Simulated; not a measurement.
# Si4Hf4Pt4, revPBE +U: a self-consistent calculation at fixed positions

Program: an electronic-structure code (development build), plane waves with its own PAW datasets. The cell is strained, with displaced atoms. It was generated, and needn't be a real material.

## Input

Lengths are in Å, energies in eV and positions fractional. Keys for the starting density, mixing and convergence are left out.

```yaml
crystal:
  lattice:
    - [6.723133, -0.003277, -0.004162]
    - [-0.001943, 3.992971, 0.002062]
    - [-0.00477, 0.003986, 7.729413]
  atoms:
    - { symbol: Si, position: [0.726771, 0.201753, 0.628497] }
    - { symbol: Si, position: [0.735634, 0.754521, 0.114051] }
    - { symbol: Si, position: [0.225378, 0.258412, 0.867784] }
    - { symbol: Si, position: [0.269581, 0.789166, 0.365637] }
    - { symbol: Hf, position: [0.015123, 0.233218, 0.159861] }
    - { symbol: Hf, position: [0.481061, 0.784266, 0.667024] }
    - { symbol: Hf, position: [0.536326, 0.230649, 0.337147] }
    - { symbol: Hf, position: [0.981253, 0.791693, 0.818557] }
    - { symbol: Pt, position: [0.113183, 0.266122, 0.567837] }
    - { symbol: Pt, position: [0.334186, 0.766104, 0.069384] }
    - { symbol: Pt, position: [0.664964, 0.283995, 0.942661] }
    - { symbol: Pt, position: [0.865456, 0.780496, 0.433143] }
kpoints:
  mp_grid: { grid: [3, 5, 3], shift: [0.0, 0.5, 0.5] }
magnetization:
  spin_polarized: false
scf:
  occupations: { method: fermi_dirac }
  lower_state_search: "off"
hamiltonian:
  pseudopotentials: { kind: paw }
  xc: revpbe
  hubbard:
    projectors: all-electron-ortho-atomic
    sites: [{ species: Hf, l: d, u_eff: 1.48 }]
basis:
  ecutwfc: 420
```

## Result

- Free energy: -115608.0141 eV per cell, -9634.0012 eV per atom (its zero depends on the PAW datasets)
- Energy extrapolated to zero smearing: -115607.9731 eV per cell
- Valence electrons: 192
- k-points at the start of the run: 23
- Spin: not polarised

Electrons near each atom are the smooth valence density's integral over a sphere (radii in Å: Si 1.40, Hf 1.40, Pt 1.40). The spheres may overlap, only waves up to 11 Å⁻¹ are summed, and the values aren't ionic charges.

| Atom | Electrons |
|---|---|
| Si 1 | 3.95 |
| Si 2 | 3.78 |
| Si 3 | 3.75 |
| Si 4 | 3.75 |
| Hf 5 | 23.90 |
| Hf 6 | 23.97 |
| Hf 7 | 23.96 |
| Hf 8 | 24.00 |
| Pt 9 | 17.09 |
| Pt 10 | 17.11 |
| Pt 11 | 17.16 |
| Pt 12 | 17.09 |

Eigenvalues of the Hubbard occupation matrices (for one spin):

- Hf 5 5d: 0.24 0.29 0.32 0.33 0.35
- Hf 6 5d: 0.25 0.27 0.33 0.36 0.39
- Hf 7 5d: 0.24 0.28 0.33 0.35 0.39
- Hf 8 5d: 0.23 0.30 0.33 0.36 0.36

Long-wave Fourier components of the smooth valence density, as the integral over the cell of the density times exp(-iG·r), in electrons:

| h k l | d, Å | Re | Im |
|---|---|---|---|
| 0 0 1 | 7.729 | -1.03 | 1.03 |
| 1 0 0 | 6.723 | 6.46 | 4.60 |
| 1 0 -1 | 5.076 | 9.71 | -4.49 |
| 1 0 1 | 5.070 | 11.4 | 0.13 |
| 0 1 0 | 3.993 | 15.1 | -0.80 |
| 0 0 2 | 3.865 | -4.98 | -3.95 |
| 0 1 1 | 3.549 | -44.2 | -0.44 |
| 0 1 -1 | 3.546 | 37.9 | -3.18 |
| 1 -1 0 | 3.435 | -4.48 | 2.16 |
| 1 1 0 | 3.432 | 7.96 | -2.36 |
| 2 0 0 | 3.362 | 54.2 | -3.82 |
| 1 0 -2 | 3.352 | 30.8 | 3.67 |
| 1 0 2 | 3.349 | -29.9 | -1.90 |
| 1 -1 -1 | 3.140 | -16.6 | -6.58 |

This state isn't known to be the ground state.
